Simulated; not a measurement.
# Sb2I3Cl, r2SCAN: a self-consistent calculation at fixed positions

Program: an electronic-structure code (development build), plane waves with its own PAW datasets. The cell is a crystal's, with a point defect. It was generated, and needn't be a real material.

## Input

Lengths are in Å, energies in eV and positions fractional. Keys for the starting density, mixing and convergence are left out.

```yaml
crystal:
  lattice:
    - [5.873729, 3.590372, 0.064169]
    - [-2.011292, 3.682833, 0.051212]
    - [0.010651, 0.103371, 7.181459]
  atoms:
    - { symbol: Sb, position: [0.987947, 0.039369, 0.991722] }
    - { symbol: Sb, position: [0.50863, 0.499803, 0.005836] }
    - { symbol: I, position: [0.173489, 0.487325, 0.232126] }
    - { symbol: I, position: [0.658175, 0.016782, 0.271512] }
    - { symbol: I, position: [0.330838, 0.96964, 0.751317] }
    - { symbol: Cl, position: [0.839055, 0.521576, 0.743427] }
kpoints:
  mp_grid: { grid: [3, 4, 3], shift: [0.5, 0.5, 0.5] }
magnetization:
  spin_polarized: false
scf:
  occupations: { method: fermi_dirac }
  lower_state_search: "off"
hamiltonian:
  pseudopotentials: { kind: paw }
  xc: r2scan
basis:
  ecutwfc: 500
```

## Result

- Free energy: -36665.3535 eV per cell, -6110.8922 eV per atom (its zero depends on the PAW datasets)
- Energy extrapolated to zero smearing: -36665.2704 eV per cell
- Valence electrons: 88
- k-points at the start of the run: 18
- Spin: not polarised

Electrons near each atom are the smooth valence density's integral over a sphere (radii in Å: Sb 1.40, I 1.40, Cl 1.28). The spheres may overlap, only waves up to 11 Å⁻¹ are summed, and the values aren't ionic charges.

| Atom | Electrons |
|---|---|
| Sb 1 | 12.91 |
| Sb 2 | 12.99 |
| I 3 | 15.11 |
| I 4 | 15.10 |
| I 5 | 15.09 |
| Cl 6 | 6.15 |

Long-wave Fourier components of the smooth valence density, as its integral over the cell times exp(-iG·r), in electrons:

| h k l | d, Å | Re | Im |
|---|---|---|---|
| 0 0 1 | 7.179 | 26.1 | -8.55 |
| 1 0 0 | 6.875 | -5.38 | -6.91 |
| 1 0 1 | 5.008 | 8.12 | -3.26 |
| 1 0 -1 | 4.924 | -5.16 | -0.15 |
| 0 1 0 | 4.190 | 7.18 | -1.97 |
| 1 1 0 | 3.658 | 2.13 | 3.60 |
| 0 1 1 | 3.656 | -7.72 | 5.61 |
| 0 0 2 | 3.590 | -18.3 | 0.57 |
| 0 1 -1 | 3.583 | 1.90 | -10.3 |
| 1 -1 0 | 3.503 | -1.47 | 9.25 |
| 2 0 0 | 3.438 | 0.61 | -5.77 |
| 1 1 1 | 3.299 | 50.9 | 2.54 |
| 1 1 -1 | 3.221 | -13.1 | -7.08 |
| 1 0 2 | 3.204 | -0.15 | 6.57 |

This state isn't known to be the ground state.
